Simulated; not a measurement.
# Ni2TbP2, PBE: a self-consistent calculation at fixed positions

Program: an electronic-structure code (development build), plane waves with its own PAW datasets. The cell is disordered. It was generated, and needn't be a real material.

## Input

Lengths are in Å, energies in eV and positions fractional. Keys for the starting density, mixing and convergence are left out.

```yaml
crystal:
  lattice:
    - [4.097907, -0.186132, 0.289977]
    - [0.469458, 4.610003, -0.959822]
    - [-0.118626, 0.012475, 3.806313]
  atoms:
    - { symbol: Ni, position: [0.710299, 0.635492, 0.614988] }
    - { symbol: Ni, position: [0.704724, 0.010155, 0.297124] }
    - { symbol: Tb, position: [0.186265, 0.024577, 0.778462] }
    - { symbol: P, position: [0.620308, 0.395066, 0.052768] }
    - { symbol: P, position: [0.183429, 0.4204, 0.378238] }
kpoints:
  mp_grid: { grid: [5, 4, 5], shift: [0.5, 0.5, 0.5] }
magnetization:
  spin_polarized: false
scf:
  occupations: { method: fermi_dirac }
  lower_state_search: "off"
hamiltonian:
  pseudopotentials: { kind: paw }
  xc: pbe
basis:
  ecutwfc: 420
```

## Result

- Free energy: -23130.7889 eV per cell, -4626.1578 eV per atom (its zero depends on the PAW datasets)
- Energy extrapolated to zero smearing: -23130.3957 eV per cell
- Valence electrons: 65
- k-points at the start of the run: 50
- Spin: not polarised

Electrons near each atom are the smooth valence density's integral over a sphere (radii in Å: Ni 1.38, Tb 1.40, P 1.39). The spheres may overlap, only waves up to 11 Å⁻¹ are summed, and the values aren't ionic charges.

| Atom | Electrons |
|---|---|
| Ni 1 | 18.19 |
| Ni 2 | 17.83 |
| Tb 3 | 17.23 |
| P 4 | 5.14 |
| P 5 | 5.01 |

Long-wave Fourier components of the smooth valence density, as the integral over the cell of the density times exp(-iG·r), in electrons:

| h k l | d, Å | Re | Im |
|---|---|---|---|
| 0 1 0 | 4.628 | 14.8 | 5.00 |
| 1 0 0 | 4.104 | -3.47 | 15.8 |
| 0 0 1 | 3.725 | -12.6 | 6.29 |
| 0 1 -1 | 3.244 | 11.9 | -2.73 |
| 1 1 0 | 3.149 | -7.74 | -8.55 |
| 1 -1 0 | 2.998 | 14.1 | -3.17 |
| 1 0 1 | 2.827 | 15.8 | -7.52 |
| 1 0 -1 | 2.694 | -9.82 | -18.3 |
| 0 1 1 | 2.649 | -1.94 | -14.1 |
| 1 -1 1 | 2.554 | 17.8 | 14.0 |
| 1 1 -1 | 2.536 | -20.2 | 1.24 |
| 0 2 0 | 2.314 | 19.4 | -14.6 |
| 1 1 1 | 2.292 | 33.3 | 2.39 |
| 0 2 -1 | 2.175 | -9.76 | 12.2 |

This state isn't known to be the ground state. Spin polarisation was switched off, and a magnetic state may lie much lower.
